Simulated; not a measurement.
# Tl2Pd4O8Li2, a composed functional: a self-consistent calculation at fixed positions

Program: an electronic-structure code (development build), plane waves with its own PAW datasets. The cell is a known structure type with other elements put in, then strained and with its atoms displaced. It was generated, and needn't be a real material.

## Input

Lengths are in Å, energies in eV and positions fractional. Keys for the starting density, mixing and convergence are left out.

```yaml
crystal:
  lattice:
    - [6.864323, -0.169644, 0.076953]
    - [-0.169644, 6.870018, 0.152869]
    - [0.048501, 0.096348, 4.230624]
  atoms:
    - { symbol: Tl, position: [0.266872, 0.255452, 0.480356] }
    - { symbol: Tl, position: [0.753837, 0.756031, 0.537031] }
    - { symbol: Pd, position: [0.011377, 0.988194, 0.065709] }
    - { symbol: Pd, position: [0.500114, 0.99133, 0.987171] }
    - { symbol: Pd, position: [0.481233, 0.505533, 0.965776] }
    - { symbol: Pd, position: [0.008273, 0.501439, 0.984564] }
    - { symbol: O, position: [0.236936, 0.988332, 0.205061] }
    - { symbol: O, position: [0.526277, 0.275513, 0.245409] }
    - { symbol: O, position: [0.254419, 0.531352, 0.206278] }
    - { symbol: O, position: [0.96133, 0.238651, 0.209632] }
    - { symbol: O, position: [0.752277, 0.041326, 0.720788] }
    - { symbol: O, position: [0.0125, 0.75115, 0.80887] }
    - { symbol: O, position: [0.742335, 0.493047, 0.794621] }
    - { symbol: O, position: [0.466068, 0.753006, 0.734326] }
    - { symbol: Li, position: [0.73057, 0.231786, 0.498201] }
    - { symbol: Li, position: [0.224135, 0.735311, 0.493627] }
kpoints:
  mp_grid: { grid: [3, 3, 4], shift: [0.0, 0.5, 0.5] }
magnetization:
  spin_polarized: false
scf:
  occupations: { method: fermi_dirac, width: 0.0152 }
  lower_state_search: "off"
hamiltonian:
  pseudopotentials: { kind: paw }
  xc: { exchange: rpbe, correlation: lda }
basis:
  ecutwfc: 420
```

## Result

- Free energy: -56259.6570 eV per cell, -3516.2286 eV per atom (its zero depends on the PAW datasets)
- Energy extrapolated to zero smearing: -56259.6570 eV per cell
- Valence electrons: 152
- k-points at the start of the run: 18
- Spin: not polarised

Electrons near each atom are the smooth valence density's integral over a sphere (radii in Å: Tl 1.40, Pd 1.40, O 0.95, Li 1.40). The spheres may overlap, only waves up to 11 Å⁻¹ are summed, and the values aren't ionic charges.

| Atom | Electrons |
|---|---|
| Tl 1 | 11.52 |
| Tl 2 | 11.60 |
| Pd 3 | 18.33 |
| Pd 4 | 17.44 |
| Pd 5 | 18.11 |
| Pd 6 | 17.94 |
| O 7 | 5.95 |
| O 8 | 5.75 |
| O 9 | 5.83 |
| O 10 | 5.72 |
| O 11 | 5.71 |
| O 12 | 5.85 |
| O 13 | 5.78 |
| O 14 | 5.76 |
| Li 15 | 4.81 |
| Li 16 | 3.61 |

Long-wave Fourier components of the smooth valence density, as its integral over the cell times exp(-iG·r), in electrons:

| h k l | d, Å | Re | Im |
|---|---|---|---|
| 0 1 0 | 6.858 | -0.40 | 2.64 |
| 1 0 0 | 6.856 | -0.62 | -3.10 |
| 1 -1 0 | 4.975 | 9.91 | 0.44 |
| 1 1 0 | 4.732 | -5.83 | 4.35 |
| 0 0 1 | 4.226 | 38.6 | 0.70 |
| 0 1 1 | 3.674 | -22.1 | -4.87 |
| 1 0 1 | 3.638 | -15.4 | -13.0 |
| 1 0 -1 | 3.559 | 21.3 | 3.08 |
| 0 1 -1 | 3.527 | 15.6 | 10.3 |
| 0 2 0 | 3.429 | 30.0 | 0.46 |
| 2 0 0 | 3.428 | 29.5 | 1.82 |
| 1 -1 -1 | 3.246 | -10.7 | 3.13 |
| 1 1 1 | 3.231 | 10.4 | -9.36 |
| 1 -1 1 | 3.197 | -13.9 | -5.81 |

This state isn't known to be the ground state.
